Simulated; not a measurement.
# Ba2Ti2O6, r2SCAN: a self-consistent calculation at fixed positions

Program: an electronic-structure code (development build), plane waves with its own PAW datasets. The cell matches entry 9014179 of the Crystallography Open Database, at 0.989 times its volume per atom.

## Input

Lengths are in Å, energies in eV and positions fractional. Keys for the starting density, mixing and convergence are left out.

```yaml
crystal:
  lattice:
    - [3.99059297, 0.0, 0.0]
    - [0.02145876, 7.98116601, 0.0]
    - [0.01072938, 0.0106995, 3.99056308]
  atoms:
    - { symbol: Ba, position: [0.0, 0.0, 0.0] }
    - { symbol: Ba, position: [0.0, 0.5, 0.0] }
    - { symbol: Ti, position: [0.4864, 0.2432, 0.4864] }
    - { symbol: Ti, position: [0.4864, 0.7432, 0.4864] }
    - { symbol: O, position: [0.5093, 0.25465, 0.0181] }
    - { symbol: O, position: [0.5093, 0.75465, 0.0181] }
    - { symbol: O, position: [0.0181, 0.25465, 0.5093] }
    - { symbol: O, position: [0.0181, 0.75465, 0.5093] }
    - { symbol: O, position: [0.5093, 0.00905, 0.5093] }
    - { symbol: O, position: [0.5093, 0.50905, 0.5093] }
kpoints:
  mp_grid: { grid: [5, 3, 5], shift: [0.0, 0.0, 0.0] }
magnetization:
  spin_polarized: false
scf:
  occupations: { method: tetrahedron }
hamiltonian:
  pseudopotentials: { kind: paw }
  xc: r2scan
basis:
  ecutwfc: 500
```

## Result

- Free energy: -20367.6423 eV per cell, -2036.7642 eV per atom (its zero depends on the PAW datasets)
- Valence electrons: 80
- k-points at the start of the run: 24
- Spin: not polarised

Electrons near each atom are the smooth valence density's integral over a sphere (radii in Å: Ba 1.40, Ti 1.40, O 0.95). The spheres may overlap, only waves up to 11 Å⁻¹ are summed, and the values aren't ionic charges.

| Atom | Electrons |
|---|---|
| Ba 1 | 7.44 |
| Ba 2 | 7.44 |
| Ti 3 | 11.93 |
| Ti 4 | 11.93 |
| O 5 | 5.76 |
| O 6 | 5.76 |
| O 7 | 5.76 |
| O 8 | 5.76 |
| O 9 | 5.76 |
| O 10 | 5.76 |

Long-wave Fourier components of the smooth valence density, as its integral over the cell times exp(-iG·r), in electrons:

| h k l | d, Å | Re | Im |
|---|---|---|---|
| 0 2 0 | 3.991 | -17.0 | -1.48 |
| 1 0 0 | 3.991 | -17.0 | -1.48 |
| 0 0 1 | 3.991 | -17.0 | -1.48 |
| 0 2 1 | 2.825 | 11.0 | 4.39 |
| 1 2 0 | 2.825 | 11.0 | 4.39 |
| 1 0 1 | 2.825 | 11.0 | 4.39 |
| 0 2 -1 | 2.818 | 10.9 | 0.00 |
| 1 -2 0 | 2.818 | 10.9 | 0.00 |
| 1 0 -1 | 2.818 | 10.9 | 0.00 |
| 1 2 1 | 2.310 | 14.0 | -8.01 |
| 1 -2 1 | 2.302 | 14.1 | -2.68 |
| 1 2 -1 | 2.302 | 14.1 | -2.68 |
| 1 -2 -1 | 2.302 | 14.1 | 2.68 |
| 0 4 0 | 1.995 | 29.2 | -1.24 |

This state isn't known to be the ground state.
